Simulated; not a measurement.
# KAg2PS4Mg, r2SCAN0: a self-consistent calculation at fixed positions

Program: an electronic-structure code (development build), plane waves with its own PAW datasets. The cell is a crystal's, with a point defect. It was generated, and needn't be a real material.

## Input

Lengths are in Å, energies in eV and positions fractional. Keys for the starting density, mixing and convergence are left out.

```yaml
crystal:
  lattice:
    - [-3.192371, 3.265748, 4.189515]
    - [3.257238, -3.227826, 4.21144]
    - [3.375095, 3.410551, -4.15866]
  atoms:
    - { symbol: K, position: [0.509951, 0.526097, 0.021235] }
    - { symbol: Ag, position: [0.769596, 0.228482, 0.515696] }
    - { symbol: Ag, position: [0.218757, 0.737466, 0.464908] }
    - { symbol: P, position: [0.025138, 0.01294, 0.013545] }
    - { symbol: S, position: [0.264084, 0.324383, 0.329114] }
    - { symbol: S, position: [0.717044, 0.060102, 0.008928] }
    - { symbol: S, position: [0.979938, 0.963095, 0.678007] }
    - { symbol: S, position: [0.99713, 0.628692, 0.971449] }
    - { symbol: Mg, position: [0.588664, 0.692497, 0.591137] }
kpoints:
  mp_grid: { grid: [2, 2, 2], shift: [0, 0, 0] }
magnetization:
  spin_polarized: false
scf:
  occupations: { method: fermi_dirac, width: 0.0438 }
hamiltonian:
  pseudopotentials: { kind: paw }
  xc: r2scan0
basis:
  ecutwfc: 500
```

## Result

The hybrid ran on the mesh above. Its free energy and density were then corrected to a 4×4×4 mesh, by adding the change that an r2SCAN run showed between the two meshes.

- Free energy: -23056.2787 eV per cell, -2561.8087 eV per atom (its zero depends on the PAW datasets)
- Valence electrons: 86
- k-points at the start of the run: 8
- Spin: not polarised

Electrons near each atom are the smooth valence density's integral over a sphere (radii in Å: K 1.40, Ag 1.40, P 1.39, S 1.32, Mg 1.40). The spheres may overlap, only waves up to 11 Å⁻¹ are summed, and the values aren't ionic charges.

| Atom | Electrons |
|---|---|
| K 1 | 7.84 |
| Ag 2 | 18.07 |
| Ag 3 | 18.33 |
| P 4 | 6.26 |
| S 5 | 5.89 |
| S 6 | 5.70 |
| S 7 | 5.79 |
| S 8 | 5.45 |
| Mg 9 | 9.75 |

Long-wave Fourier components of the smooth valence density, as its integral over the cell times exp(-iG·r), in electrons:

| h k l | d, Å | Re | Im |
|---|---|---|---|
| 1 0 0 | 5.245 | 2.09 | 5.16 |
| 0 1 0 | 5.241 | -2.17 | 7.63 |
| 0 1 -1 | 5.201 | 2.53 | -7.03 |
| 1 0 -1 | 5.163 | 11.2 | 0.64 |
| 0 0 1 | 4.834 | -23.8 | 2.11 |
| 1 -1 0 | 4.576 | -11.8 | 9.26 |
| 1 1 -1 | 4.200 | -26.6 | 3.32 |
| 1 -1 1 | 3.334 | 21.2 | -1.66 |
| 1 -1 -1 | 3.312 | 23.4 | -9.19 |
| 1 1 0 | 3.198 | 30.2 | 2.52 |
| 1 1 -2 | 3.144 | 37.8 | 4.51 |
| 0 2 -1 | 3.102 | 34.3 | -0.15 |
| 2 0 -1 | 3.087 | 26.6 | -3.56 |
| 1 0 1 | 2.877 | -9.26 | 0.02 |

This state isn't known to be the ground state.
